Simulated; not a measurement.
# Mn3O8Ca2, PBE: a self-consistent calculation at fixed positions

Program: an electronic-structure code (development build), plane waves with its own PAW datasets. The cell is strained, with displaced atoms. It was generated, and needn't be a real material.

## Input

Lengths are in Å, energies in eV and positions fractional. Keys for the starting density, mixing and convergence are left out.

```yaml
crystal:
  lattice:
    - [0.012925, 5.850341, 0.029502]
    - [5.679508, -2.913005, 0.069283]
    - [1.651594, -0.01977, -4.620639]
  atoms:
    - { symbol: Mn, position: [0.272363, 0.010288, 0.993517], spin: 4.5 }
    - { symbol: Mn, position: [0.7509, 0.996048, 0.995526], spin: -4.5 }
    - { symbol: O, position: [0.606137, 0.210331, 0.030374] }
    - { symbol: O, position: [0.387273, 0.796199, 0.973459] }
    - { symbol: Ca, position: [0.741811, 0.44911, 0.333995] }
    - { symbol: Ca, position: [0.282696, 0.546114, 0.66384] }
    - { symbol: Mn, position: [0.001187, 0.988119, 0.531836], spin: -4.5 }
    - { symbol: O, position: [0.32443, 0.196456, 0.605801] }
    - { symbol: O, position: [0.11069, 0.786747, 0.385944] }
    - { symbol: O, position: [0.659301, 0.782712, 0.403345] }
    - { symbol: O, position: [0.874404, 0.194855, 0.598268] }
    - { symbol: O, position: [0.08268, 0.173273, 0.107125] }
    - { symbol: O, position: [0.926888, 0.823659, 0.883502] }
kpoints:
  mp_grid: { grid: [4, 4, 4], shift: [0.5, 0.0, 0.0] }
magnetization:
  spin_polarized: true
scf:
  occupations: { method: fermi_dirac }
hamiltonian:
  pseudopotentials: { kind: paw }
  xc: pbe
basis:
  ecutwfc: 420
```

## Result

- Free energy: -19877.6961 eV per cell, -1529.0535 eV per atom (its zero depends on the PAW datasets)
- Energy extrapolated to zero smearing: -19877.6946 eV per cell
- Valence electrons: 113
- k-points at the start of the run: 32
- Spin: collinear
- Total spin moment of the cell: about -3.0 μB

Electrons near each atom are the smooth valence density's integral over a sphere (radii in Å: Mn 1.40, O 0.95, Ca 1.40). The spheres may overlap, only waves up to 11 Å⁻¹ are summed, and the values aren't ionic charges. The spin moments are the program's own, from other spheres that don't overlap.

| Atom | Electrons | Spin moment, μB |
|---|---|---|
| Mn 1 | 15.95 | 2.21 |
| Mn 2 | 15.42 | -2.42 |
| O 3 | 5.67 | 0.03 |
| O 4 | 5.69 | 0.03 |
| Ca 5 | 8.61 | 0.00 |
| Ca 6 | 8.60 | 0.00 |
| Mn 7 | 16.18 | -2.17 |
| O 8 | 5.73 | 0.00 |
| O 9 | 5.69 | 0.00 |
| O 10 | 5.66 | -0.02 |
| O 11 | 5.72 | -0.06 |
| O 12 | 5.70 | 0.00 |
| O 13 | 5.83 | -0.06 |

Long-wave Fourier components of the smooth valence density, as its integral over the cell times exp(-iG·r), in electrons:

| h k l | d, Å | Re | Im |
|---|---|---|---|
| 0 1 0 | 5.382 | 37.8 | 0.61 |
| 1 0 0 | 5.156 | 12.9 | -0.21 |
| 1 -1 0 | 5.124 | 12.3 | -1.52 |
| 0 0 1 | 4.644 | 6.49 | 3.15 |
| 0 1 1 | 4.262 | 21.6 | 2.27 |
| 1 -1 -1 | 3.758 | -4.98 | -3.74 |
| 1 0 1 | 3.732 | -3.93 | 0.69 |
| 1 0 -1 | 3.225 | -23.0 | -2.02 |
| 1 -1 1 | 3.193 | -22.0 | 3.36 |
| 1 1 0 | 3.069 | 15.3 | 0.37 |
| 0 1 -1 | 3.062 | 16.8 | -4.87 |
| 1 -2 0 | 3.049 | 16.6 | -1.93 |
| 1 -2 -1 | 2.955 | -20.6 | 1.14 |
| 1 1 1 | 2.955 | -21.5 | 1.95 |

This state isn't known to be the ground state.
